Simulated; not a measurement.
# PtTl2Br6, r2SCAN with spin-orbit coupling: a self-consistent calculation at fixed positions

Program: an electronic-structure code (development build), plane waves with its own PAW datasets. The cell is a known structure type with other elements put in, then strained and with its atoms displaced. It was generated, and needn't be a real material.

## Input

Lengths are in Å, energies in eV and positions fractional. Keys for the starting density, mixing and convergence are left out.

```yaml
crystal:
  lattice:
    - [-0.171916, 5.061011, 5.010089]
    - [4.733875, -0.01362, 4.851794]
    - [4.816911, 4.985751, -0.096656]
  atoms:
    - { symbol: Pt, position: [0.021522, 0.038315, 0.980192] }
    - { symbol: Tl, position: [0.247586, 0.259812, 0.264644] }
    - { symbol: Tl, position: [0.76565, 0.68431, 0.790792] }
    - { symbol: Br, position: [0.720568, 0.274313, 0.279679] }
    - { symbol: Br, position: [0.235457, 0.782292, 0.225553] }
    - { symbol: Br, position: [0.20693, 0.791539, 0.759648] }
    - { symbol: Br, position: [0.772835, 0.254199, 0.775007] }
    - { symbol: Br, position: [0.211631, 0.262667, 0.80438] }
    - { symbol: Br, position: [0.746152, 0.78018, 0.2007] }
kpoints:
  mp_grid: { grid: [3, 3, 3], shift: [0.0, 0.0, 0.0] }
magnetization:
  noncollinear: true
  spin_orbit: true
scf:
  occupations: { method: fermi_dirac }
hamiltonian:
  pseudopotentials: { kind: paw_fr }
  xc: r2scan
basis:
  ecutwfc: 500
```

## Result

- Free energy: -52102.5781 eV per cell, -5789.1753 eV per atom (its zero depends on the PAW datasets)
- Energy extrapolated to zero smearing: -52102.5769 eV per cell
- Valence electrons: 86
- k-points at the start of the run: 14
- Spin: spinor wavefunctions, with every site's spin moment under 0.01 μB

Electrons near each atom are the smooth valence density's integral over a sphere (radii in Å: Pt 1.40, Tl 1.40, Br 1.40). The spheres may overlap, only waves up to 11 Å⁻¹ are summed, and the values aren't ionic charges.

| Atom | Electrons |
|---|---|
| Pt 1 | 17.70 |
| Tl 2 | 11.12 |
| Tl 3 | 11.18 |
| Br 4 | 6.07 |
| Br 5 | 6.26 |
| Br 6 | 6.27 |
| Br 7 | 6.31 |
| Br 8 | 6.69 |
| Br 9 | 6.09 |

Long-wave Fourier components of the smooth valence density, as its integral over the cell times exp(-iG·r), in electrons:

| h k l | d, Å | Re | Im |
|---|---|---|---|
| 1 0 0 | 5.879 | 19.5 | -1.70 |
| 0 0 1 | 5.763 | 21.5 | 1.52 |
| 0 1 0 | 5.631 | 12.1 | -4.72 |
| 1 1 1 | 5.609 | 16.5 | -4.06 |
| 1 0 1 | 5.029 | 5.34 | 6.54 |
| 1 1 0 | 4.974 | 4.16 | -9.18 |
| 0 1 1 | 4.856 | 4.72 | -1.00 |
| 1 0 -1 | 3.568 | 21.6 | -4.85 |
| 2 1 1 | 3.557 | 20.2 | -4.73 |
| 1 -1 0 | 3.524 | 20.3 | -3.83 |
| 0 1 -1 | 3.516 | 18.9 | 1.83 |
| 1 1 2 | 3.463 | 20.0 | -2.48 |
| 1 2 1 | 3.388 | 18.0 | -2.23 |
| 2 0 1 | 3.060 | 6.09 | -0.62 |

This state isn't known to be the ground state.
